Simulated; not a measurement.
# S4I4As4, PBE: a self-consistent calculation at fixed positions

Program: an electronic-structure code (development build), plane waves with its own PAW datasets. The cell is a known structure type with other elements put in, then strained and with its atoms displaced. It was generated, and needn't be a real material.

## Input

Lengths are in Å, energies in eV and positions fractional. Keys for the starting density, mixing and convergence are left out.

```yaml
crystal:
  lattice:
    - [8.435519, -0.166269, 0.054365]
    - [-0.078798, 3.979336, -0.016177]
    - [-0.569639, -0.025252, 9.498047]
  atoms:
    - { symbol: S, position: [0.089802, 0.025541, 0.170815] }
    - { symbol: S, position: [0.409947, 0.527012, 0.312575] }
    - { symbol: S, position: [0.899896, 0.980616, 0.822917] }
    - { symbol: S, position: [0.600413, 0.454714, 0.680344] }
    - { symbol: I, position: [0.285378, 0.483534, 0.915332] }
    - { symbol: I, position: [0.218665, 0.978516, 0.575237] }
    - { symbol: I, position: [0.71892, 0.492271, 0.078756] }
    - { symbol: I, position: [0.781055, 0.986162, 0.414404] }
    - { symbol: As, position: [0.371985, 0.143797, 0.143619] }
    - { symbol: As, position: [0.134682, 0.647153, 0.355847] }
    - { symbol: As, position: [0.644748, 0.869361, 0.85705] }
    - { symbol: As, position: [0.847591, 0.384216, 0.630395] }
kpoints:
  mp_grid: { grid: [2, 5, 2], shift: [0.5, 0.5, 0.5] }
magnetization:
  spin_polarized: false
scf:
  occupations: { method: fermi_dirac }
  lower_state_search: "off"
hamiltonian:
  pseudopotentials: { kind: paw }
  xc: pbe
basis:
  ecutwfc: 420
```

## Result

- Free energy: -53085.3592 eV per cell, -4423.7799 eV per atom (its zero depends on the PAW datasets)
- Energy extrapolated to zero smearing: -53085.3590 eV per cell
- Valence electrons: 152
- k-points at the start of the run: 10
- Spin: not polarised

Electrons near each atom are the smooth valence density's integral over a sphere (radii in Å: S 1.32, I 1.40, As 1.40). The spheres may overlap, only waves up to 11 Å⁻¹ are summed, and the values aren't ionic charges.

| Atom | Electrons |
|---|---|
| S 1 | 5.23 |
| S 2 | 5.32 |
| S 3 | 5.30 |
| S 4 | 5.38 |
| I 5 | 15.09 |
| I 6 | 15.12 |
| I 7 | 15.08 |
| I 8 | 15.09 |
| As 9 | 13.97 |
| As 10 | 13.91 |
| As 11 | 14.00 |
| As 12 | 13.98 |

Long-wave Fourier components of the smooth valence density, as its integral over the cell times exp(-iG·r), in electrons:

| h k l | d, Å | Re | Im |
|---|---|---|---|
| 0 0 1 | 9.501 | -0.28 | -1.22 |
| 1 0 0 | 8.419 | -1.33 | 2.53 |
| 1 0 -1 | 6.476 | -11.5 | 0.69 |
| 1 0 1 | 6.140 | -38.1 | -0.87 |
| 0 0 2 | 4.751 | 8.22 | 0.71 |
| 1 0 -2 | 4.236 | 0.99 | -0.80 |
| 2 0 0 | 4.209 | -49.6 | 0.34 |
| 1 0 2 | 4.045 | 2.39 | 1.78 |
| 0 1 0 | 3.977 | -0.54 | 1.22 |
| 2 0 -1 | 3.927 | 1.32 | 4.65 |
| 2 0 1 | 3.774 | 2.50 | -3.30 |
| 0 1 -1 | 3.679 | -16.0 | -3.37 |
| 0 1 1 | 3.659 | -16.3 | -5.55 |
| 1 -1 0 | 3.653 | 1.49 | -4.45 |

This state isn't known to be the ground state.
